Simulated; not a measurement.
# Ni4Au4, r2SCAN: a self-consistent calculation at fixed positions

Program: an electronic-structure code (development build), plane waves with its own PAW datasets. The cell is a known structure type with other elements put in, at an estimated volume. It was generated, and needn't be a real material.

## Input

Lengths are in Å, energies in eV and positions fractional. Keys for the starting density, mixing and convergence are left out.

```yaml
crystal:
  lattice:
    - [6.19673, 0.0, 0.0]
    - [0.0, 3.222981, 0.0]
    - [-0.335486, 0.0, 6.115492]
  atoms:
    - { symbol: Ni, position: [0.318, 0.25, 0.9211] }
    - { symbol: Ni, position: [0.682, 0.75, 0.0789] }
    - { symbol: Au, position: [0.4737, 0.25, 0.3092] }
    - { symbol: Au, position: [0.5263, 0.75, 0.6908] }
    - { symbol: Au, position: [0.0076, 0.25, 0.1871] }
    - { symbol: Au, position: [0.9924, 0.75, 0.8129] }
    - { symbol: Ni, position: [0.8215, 0.25, 0.5492] }
    - { symbol: Ni, position: [0.1785, 0.75, 0.4508] }
kpoints:
  mp_grid: { grid: [3, 6, 3], shift: [0.5, 0.5, 0.5] }
magnetization:
  spin_polarized: false
scf:
  occupations: { method: fermi_dirac }
  lower_state_search: "off"
hamiltonian:
  pseudopotentials: { kind: paw }
  xc: r2scan
basis:
  ecutwfc: 500
```

## Result

- Free energy: -76032.1615 eV per cell, -9504.0202 eV per atom (its zero depends on the PAW datasets)
- Energy extrapolated to zero smearing: -76031.9714 eV per cell
- Valence electrons: 148
- k-points at the start of the run: 15
- Spin: not polarised

Electrons near each atom are the smooth valence density's integral over a sphere (radii in Å: Ni 1.38, Au 1.40). The spheres may overlap, only waves up to 11 Å⁻¹ are summed, and the values aren't ionic charges.

| Atom | Electrons |
|---|---|
| Ni 1 | 17.58 |
| Ni 2 | 17.58 |
| Au 3 | 18.07 |
| Au 4 | 18.07 |
| Au 5 | 18.06 |
| Au 6 | 18.06 |
| Ni 7 | 17.69 |
| Ni 8 | 17.69 |

Long-wave Fourier components of the smooth valence density, as its integral over the cell times exp(-iG·r), in electrons:

| h k l | d, Å | Re | Im |
|---|---|---|---|
| 1 0 0 | 6.187 | 1.08 | 0.00 |
| 0 0 1 | 6.115 | -1.71 | 0.00 |
| 1 0 -1 | 4.474 | -1.06 | 0.00 |
| 1 0 1 | 4.235 | -3.14 | 0.00 |
| 2 0 0 | 3.094 | 11.4 | 0.00 |
| 0 0 2 | 3.058 | 3.09 | 0.00 |
| 1 1 0 | 2.858 | -4.97 | 0.00 |
| 1 -1 0 | 2.858 | 4.97 | 0.00 |
| 0 1 1 | 2.851 | -20.7 | 0.00 |
| 0 1 -1 | 2.851 | 20.7 | 0.00 |
| 2 0 -1 | 2.824 | 12.3 | 0.00 |
| 1 0 -2 | 2.803 | -31.6 | 0.00 |
| 2 0 1 | 2.702 | -9.66 | 0.00 |
| 1 0 2 | 2.683 | 38.3 | 0.00 |

This state isn't known to be the ground state.
